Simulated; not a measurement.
# PbGeTe3, PBE: a self-consistent calculation at fixed positions

Program: an electronic-structure code (development build), plane waves with its own PAW datasets. The cell is a slab in vacuum. It was generated, and needn't be a real material.

## Input

Lengths are in Å, energies in eV and positions fractional. Keys for the starting density, mixing and convergence are left out.

```yaml
crystal:
  lattice:
    - [7.098766, 0.0, 0.0]
    - [3.564918, -6.131165, 0.0]
    - [0.0, 0.0, 18.981963]
  atoms:
    - { symbol: Pb, position: [0.314566, 0.333549, 0.233176] }
    - { symbol: Ge, position: [0.011133, 0.985324, 0.186872] }
    - { symbol: Te, position: [0.665756, 0.973708, 0.134703] }
    - { symbol: Te, position: [0.001236, 0.288332, 0.142259] }
    - { symbol: Te, position: [0.344855, 0.660996, 0.130672] }
kpoints:
  mp_grid: { grid: [3, 3, 1], shift: [0.0, 0.5, 0.0] }
magnetization:
  spin_polarized: false
scf:
  occupations: { method: fermi_dirac }
  lower_state_search: "off"
hamiltonian:
  pseudopotentials: { kind: paw }
  xc: pbe
basis:
  ecutwfc: 420
```

## Result

- Free energy: -37139.7877 eV per cell, -7427.9575 eV per atom (its zero depends on the PAW datasets)
- Energy extrapolated to zero smearing: -37139.7186 eV per cell
- Valence electrons: 76
- k-points at the start of the run: 5
- Spin: not polarised

Electrons near each atom are the smooth valence density's integral over a sphere (radii in Å: Pb 1.40, Ge 1.40, Te 1.40). The spheres may overlap, only waves up to 11 Å⁻¹ are summed, and the values aren't ionic charges.

| Atom | Electrons |
|---|---|
| Pb 1 | 11.91 |
| Ge 2 | 13.09 |
| Te 3 | 13.99 |
| Te 4 | 14.21 |
| Te 5 | 14.04 |

Long-wave Fourier components of the smooth valence density, as its integral over the cell times exp(-iG·r), in electrons:

| h k l | d, Å | Re | Im |
|---|---|---|---|
| 0 0 1 | 18.982 | 37.9 | -62.0 |
| 0 0 2 | 9.491 | -28.1 | -56.9 |
| 0 0 3 | 6.327 | -50.2 | -6.88 |
| 1 1 0 | 6.150 | 7.09 | 6.38 |
| 1 0 0 | 6.137 | 6.90 | -11.1 |
| 0 1 0 | 6.131 | 9.59 | -8.30 |
| 1 1 1 | 5.851 | 12.0 | -5.95 |
| 1 1 -1 | 5.851 | -1.12 | 4.84 |
| 1 0 1 | 5.839 | -7.69 | -8.09 |
| 1 0 -1 | 5.839 | 13.8 | 5.30 |
| 0 1 1 | 5.834 | -2.83 | -7.40 |
| 0 1 -1 | 5.834 | 15.0 | 8.33 |
| 1 1 2 | 5.161 | -2.06 | -15.9 |
| 1 1 -2 | 5.161 | -0.41 | 1.61 |

This state isn't known to be the ground state.
